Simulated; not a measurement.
# BeNb4S8, r2SCAN: a self-consistent calculation at fixed positions

Program: an electronic-structure code (development build), plane waves with its own PAW datasets. The cell is a known structure type with other elements put in, at an estimated volume. It was generated, and needn't be a real material.

## Input

Lengths are in Å, energies in eV and positions fractional. Keys for the starting density, mixing and convergence are left out.

```yaml
crystal:
  lattice:
    - [0.0, 4.975032, 4.975032]
    - [4.975032, 0.0, 4.975032]
    - [4.975032, 4.975032, 0.0]
  atoms:
    - { symbol: Be, position: [0.0, 0.0, 0.0] }
    - { symbol: Nb, position: [0.60535, 0.60535, 0.60535] }
    - { symbol: Nb, position: [0.18395, 0.60535, 0.60535] }
    - { symbol: Nb, position: [0.60535, 0.60535, 0.18395] }
    - { symbol: Nb, position: [0.60535, 0.18395, 0.60535] }
    - { symbol: S, position: [0.36717, 0.36717, 0.36717] }
    - { symbol: S, position: [0.89849, 0.36717, 0.36717] }
    - { symbol: S, position: [0.36717, 0.36717, 0.89849] }
    - { symbol: S, position: [0.36717, 0.89849, 0.36717] }
    - { symbol: S, position: [0.86705, 0.86705, 0.86705] }
    - { symbol: S, position: [0.39885, 0.86705, 0.86705] }
    - { symbol: S, position: [0.86705, 0.86705, 0.39885] }
    - { symbol: S, position: [0.86705, 0.39885, 0.86705] }
kpoints:
  mp_grid: { grid: [3, 3, 3], shift: [0.0, 0.0, 0.0] }
magnetization:
  spin_polarized: false
scf:
  occupations: { method: fermi_dirac }
  lower_state_search: "off"
hamiltonian:
  pseudopotentials: { kind: paw }
  xc: r2scan
basis:
  ecutwfc: 500
```

## Result

- Free energy: -25609.8460 eV per cell, -1969.9882 eV per atom (its zero depends on the PAW datasets)
- Energy extrapolated to zero smearing: -25609.8028 eV per cell
- Valence electrons: 102
- k-points at the start of the run: 4
- Spin: not polarised

Electrons near each atom are the smooth valence density's integral over a sphere (radii in Å: Be 1.31, Nb 1.40, S 1.32). The spheres may overlap, only waves up to 11 Å⁻¹ are summed, and the values aren't ionic charges.

| Atom | Electrons |
|---|---|
| Be 1 | 1.63 |
| Nb 2 | 11.45 |
| Nb 3 | 11.45 |
| Nb 4 | 11.45 |
| Nb 5 | 11.45 |
| S 6 | 5.55 |
| S 7 | 5.55 |
| S 8 | 5.55 |
| S 9 | 5.55 |
| S 10 | 5.44 |
| S 11 | 5.44 |
| S 12 | 5.44 |
| S 13 | 5.44 |

Long-wave Fourier components of the smooth valence density, as its integral over the cell times exp(-iG·r), in electrons:

| h k l | d, Å | Re | Im |
|---|---|---|---|
| 0 0 1 | 5.745 | -19.4 | 9.81 |
| 0 1 0 | 5.745 | -19.4 | 9.81 |
| 1 0 0 | 5.745 | -19.4 | 9.81 |
| 1 1 1 | 5.745 | -19.4 | -9.81 |
| 0 1 1 | 4.975 | 7.47 | 0.00 |
| 1 0 1 | 4.975 | 7.47 | 0.00 |
| 1 1 0 | 4.975 | 7.47 | 0.00 |
| 0 1 -1 | 3.518 | 2.80 | 0.00 |
| 1 0 -1 | 3.518 | 2.80 | 0.00 |
| 1 1 2 | 3.518 | 2.80 | 0.00 |
| 1 2 1 | 3.518 | 2.80 | 0.00 |
| 1 -1 0 | 3.518 | 2.80 | 0.00 |
| 2 1 1 | 3.518 | 2.80 | 0.00 |
| 0 1 2 | 3.000 | 7.04 | 9.27 |

This state isn't known to be the ground state.
